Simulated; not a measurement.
# Sb2Cd2Cl2S4, a composed functional: a self-consistent calculation at fixed positions

Program: an electronic-structure code (development build), plane waves with its own PAW datasets. The cell is a known structure type with other elements put in, at an estimated volume. It was generated, and needn't be a real material.

## Input

Lengths are in Å, energies in eV and positions fractional. Keys for the starting density, mixing and convergence are left out.

```yaml
crystal:
  lattice:
    - [0.0, 3.82919, 0.0]
    - [6.301458, -1.914595, 0.0]
    - [0.182303, 0.0, -9.409024]
  atoms:
    - { symbol: Sb, position: [0.28673, 0.57346, 0.31185] }
    - { symbol: Sb, position: [0.71327, 0.42654, 0.68815] }
    - { symbol: Cd, position: [0.0, 0.0, 0.0] }
    - { symbol: Cd, position: [0.0, 0.0, 0.5] }
    - { symbol: Cl, position: [0.36487, 0.72974, 0.92411] }
    - { symbol: Cl, position: [0.63513, 0.27026, 0.07589] }
    - { symbol: S, position: [0.35424, 0.70848, 0.54971] }
    - { symbol: S, position: [0.64576, 0.29152, 0.45029] }
    - { symbol: S, position: [0.91539, 0.83078, 0.25877] }
    - { symbol: S, position: [0.08461, 0.16922, 0.74123] }
kpoints:
  mp_grid: { grid: [5, 3, 2], shift: [0.5, 0.0, 0.0] }
magnetization:
  spin_polarized: false
scf:
  occupations: { method: cold, width: 0.0266 }
  lower_state_search: "off"
hamiltonian:
  pseudopotentials: { kind: paw }
  xc: { exchange: pbe, correlation: lyp }
basis:
  ecutwfc: 420
```

## Result

- Free energy: -35242.8742 eV per cell, -3524.2874 eV per atom (its zero depends on the PAW datasets)
- Energy extrapolated to zero smearing: -35242.8742 eV per cell
- Valence electrons: 108
- k-points at the start of the run: 16
- Spin: not polarised

Electrons near each atom are the smooth valence density's integral over a sphere (radii in Å: Sb 1.40, Cd 1.40, Cl 1.28, S 1.32). The spheres may overlap, only waves up to 11 Å⁻¹ are summed, and the values aren't ionic charges.

| Atom | Electrons |
|---|---|
| Sb 1 | 13.03 |
| Sb 2 | 13.03 |
| Cd 3 | 18.61 |
| Cd 4 | 18.79 |
| Cl 5 | 6.20 |
| Cl 6 | 6.20 |
| S 7 | 5.44 |
| S 8 | 5.44 |
| S 9 | 5.42 |
| S 10 | 5.42 |

Long-wave Fourier components of the smooth valence density, as its integral over the cell times exp(-iG·r), in electrons:

| h k l | d, Å | Re | Im |
|---|---|---|---|
| 0 0 1 | 9.409 | -9.99 | 0.00 |
| 0 1 0 | 6.300 | 13.6 | 0.00 |
| 0 1 1 | 5.283 | 19.0 | 0.00 |
| 0 1 -1 | 5.189 | -1.16 | 0.00 |
| 0 0 2 | 4.705 | 21.5 | 0.00 |
| 0 1 2 | 3.805 | 27.6 | 0.00 |
| 0 1 -2 | 3.735 | 48.3 | 0.00 |
| 1 0 0 | 3.664 | 21.3 | 0.00 |
| 1 -1 0 | 3.664 | 21.3 | 0.00 |
| 1 0 1 | 3.421 | -9.64 | 0.00 |
| 1 -1 -1 | 3.421 | -9.64 | 0.00 |
| 1 0 -1 | 3.408 | 9.96 | 0.00 |
| 1 -1 1 | 3.408 | 9.96 | 0.00 |
| 0 2 0 | 3.150 | 23.4 | 0.00 |

This state isn't known to be the ground state.
